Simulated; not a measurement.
# B3NaBa4N6, PBE: a self-consistent calculation at fixed positions

Program: an electronic-structure code (development build), plane waves with its own PAW datasets. The cell matches entry 8103444 of the Crystallography Open Database, at 1.019 times its volume per atom.

## Input

Lengths are in Å, energies in eV and positions fractional. Keys for the starting density, mixing and convergence are left out.

```yaml
crystal:
  lattice:
    - [-3.982977, 3.982977, 3.982977]
    - [3.982977, -3.982977, 3.982977]
    - [3.982977, 3.982977, -3.982977]
  atoms:
    - { symbol: B, position: [0.0, 0.5, 0.5] }
    - { symbol: B, position: [0.5, 0.0, 0.5] }
    - { symbol: B, position: [0.5, 0.5, 0.0] }
    - { symbol: Na, position: [0.0, 0.0, 0.0] }
    - { symbol: Ba, position: [0.5, 0.5, 0.5] }
    - { symbol: Ba, position: [0.5, 0.0, 0.0] }
    - { symbol: Ba, position: [0.0, 0.0, 0.5] }
    - { symbol: Ba, position: [0.0, 0.5, 0.0] }
    - { symbol: "N", position: [0.0, 0.3311, 0.3311] }
    - { symbol: "N", position: [0.3311, 0.0, 0.3311] }
    - { symbol: "N", position: [0.0, 0.6689, 0.6689] }
    - { symbol: "N", position: [0.6689, 0.0, 0.6689] }
    - { symbol: "N", position: [0.3311, 0.3311, 0.0] }
    - { symbol: "N", position: [0.6689, 0.6689, 0.0] }
kpoints:
  mp_grid: { grid: [3, 3, 3], shift: [0.0, 0.0, 0.0] }
magnetization:
  spin_polarized: false
scf:
  occupations: { method: fermi_dirac }
  lower_state_search: "off"
hamiltonian:
  pseudopotentials: { kind: paw }
  xc: pbe
basis:
  ecutwfc: 420
```

## Result

- Free energy: -28070.1230 eV per cell, -2005.0088 eV per atom (its zero depends on the PAW datasets)
- Energy extrapolated to zero smearing: -28070.1230 eV per cell
- Valence electrons: 88
- k-points at the start of the run: 4
- Spin: not polarised

Electrons near each atom are the smooth valence density's integral over a sphere (radii in Å: B 1.15, Na 1.40, Ba 1.40, N 1.02). The spheres may overlap, only waves up to 11 Å⁻¹ are summed, and the values aren't ionic charges.

| Atom | Electrons |
|---|---|
| B 1 | 4.38 |
| B 2 | 4.38 |
| B 3 | 4.38 |
| Na 4 | 8.31 |
| Ba 5 | 7.38 |
| Ba 6 | 7.38 |
| Ba 7 | 7.38 |
| Ba 8 | 7.38 |
| N 9 | 5.05 |
| N 10 | 5.05 |
| N 11 | 5.05 |
| N 12 | 5.05 |
| N 13 | 5.05 |
| N 14 | 5.05 |

Long-wave Fourier components of the smooth valence density, as its integral over the cell times exp(-iG·r), in electrons:

| h k l | d, Å | Re | Im |
|---|---|---|---|
| 0 0 1 | 5.633 | 5.99 | 0.00 |
| 0 1 0 | 5.633 | 5.99 | 0.00 |
| 0 1 -1 | 5.633 | 5.99 | 0.00 |
| 1 0 0 | 5.633 | 5.99 | 0.00 |
| 1 0 -1 | 5.633 | 5.99 | 0.00 |
| 1 -1 0 | 5.633 | 5.99 | 0.00 |
| 1 -1 -1 | 3.983 | 4.45 | 0.00 |
| 1 1 -1 | 3.983 | 4.45 | 0.00 |
| 1 -1 1 | 3.983 | 4.45 | 0.00 |
| 1 0 -2 | 3.252 | -6.02 | 0.00 |
| 1 -2 0 | 3.252 | -6.02 | 0.00 |
| 2 0 -1 | 3.252 | -6.02 | 0.00 |
| 2 -1 0 | 3.252 | -6.02 | 0.00 |
| 2 -1 -1 | 3.252 | -6.02 | 0.00 |

This state isn't known to be the ground state.
